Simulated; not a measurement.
# Re7, PBE: a self-consistent calculation at fixed positions

Program: an electronic-structure code (development build), plane waves with its own PAW datasets. The cell is a crystal's, with a point defect. It was generated, and needn't be a real material.

## Input

Lengths are in Å, energies in eV and positions fractional. Keys for the starting density, mixing and convergence are left out.

```yaml
crystal:
  lattice:
    - [5.175428, -0.002328, 0.042712]
    - [-2.58973, 4.392268, -0.070702]
    - [0.034465, -0.045977, 4.045247]
  atoms:
    - { symbol: Re, position: [0.176229, 0.347024, 0.25854] }
    - { symbol: Re, position: [0.19409, 0.839039, 0.202811] }
    - { symbol: Re, position: [0.699366, 0.846809, 0.214215] }
    - { symbol: Re, position: [0.343422, 0.161297, 0.756807] }
    - { symbol: Re, position: [0.352252, 0.633116, 0.749642] }
    - { symbol: Re, position: [0.783579, 0.156888, 0.76376] }
    - { symbol: Re, position: [0.831972, 0.678139, 0.733411] }
kpoints:
  mp_grid: { grid: [4, 4, 5], shift: [0.0, 0.0, 0.5] }
magnetization:
  spin_polarized: false
scf:
  occupations: { method: fermi_dirac }
  lower_state_search: "off"
hamiltonian:
  pseudopotentials: { kind: paw }
  xc: pbe
basis:
  ecutwfc: 420
```

## Result

- Free energy: -76064.8168 eV per cell, -10866.4024 eV per atom (its zero depends on the PAW datasets)
- Energy extrapolated to zero smearing: -76064.7253 eV per cell
- Valence electrons: 105
- k-points at the start of the run: 42
- Spin: not polarised

Electrons near each atom are the smooth valence density's integral over a sphere (radii in Å: Re 1.40). The spheres may overlap, only waves up to 11 Å⁻¹ are summed, and the values aren't ionic charges.

| Atom | Electrons |
|---|---|
| Re 1 | 14.81 |
| Re 2 | 14.77 |
| Re 3 | 14.99 |
| Re 4 | 14.99 |
| Re 5 | 15.33 |
| Re 6 | 14.81 |
| Re 7 | 14.85 |

Long-wave Fourier components of the smooth valence density, as its integral over the cell times exp(-iG·r), in electrons:

| h k l | d, Å | Re | Im |
|---|---|---|---|
| 1 -1 0 | 4.459 | 6.25 | 9.59 |
| 1 0 0 | 4.457 | 0.27 | -7.54 |
| 0 1 0 | 4.390 | 5.64 | 9.02 |
| 0 0 1 | 4.044 | 5.21 | 11.3 |
| 1 -1 1 | 3.035 | 6.37 | -3.16 |
| 0 1 -1 | 3.009 | -3.25 | 6.62 |
| 1 0 1 | 2.999 | -9.24 | -8.21 |
| 1 0 -1 | 2.990 | 8.40 | 7.27 |
| 1 -1 -1 | 2.958 | -9.01 | 3.19 |
| 0 1 1 | 2.942 | 10.2 | -1.93 |
| 2 -1 0 | 2.587 | -5.75 | -0.92 |
| 1 -2 0 | 2.548 | -7.44 | -7.14 |
| 1 1 0 | 2.547 | -6.99 | 5.37 |
| 2 -2 0 | 2.230 | -16.9 | -1.55 |

This state isn't known to be the ground state.
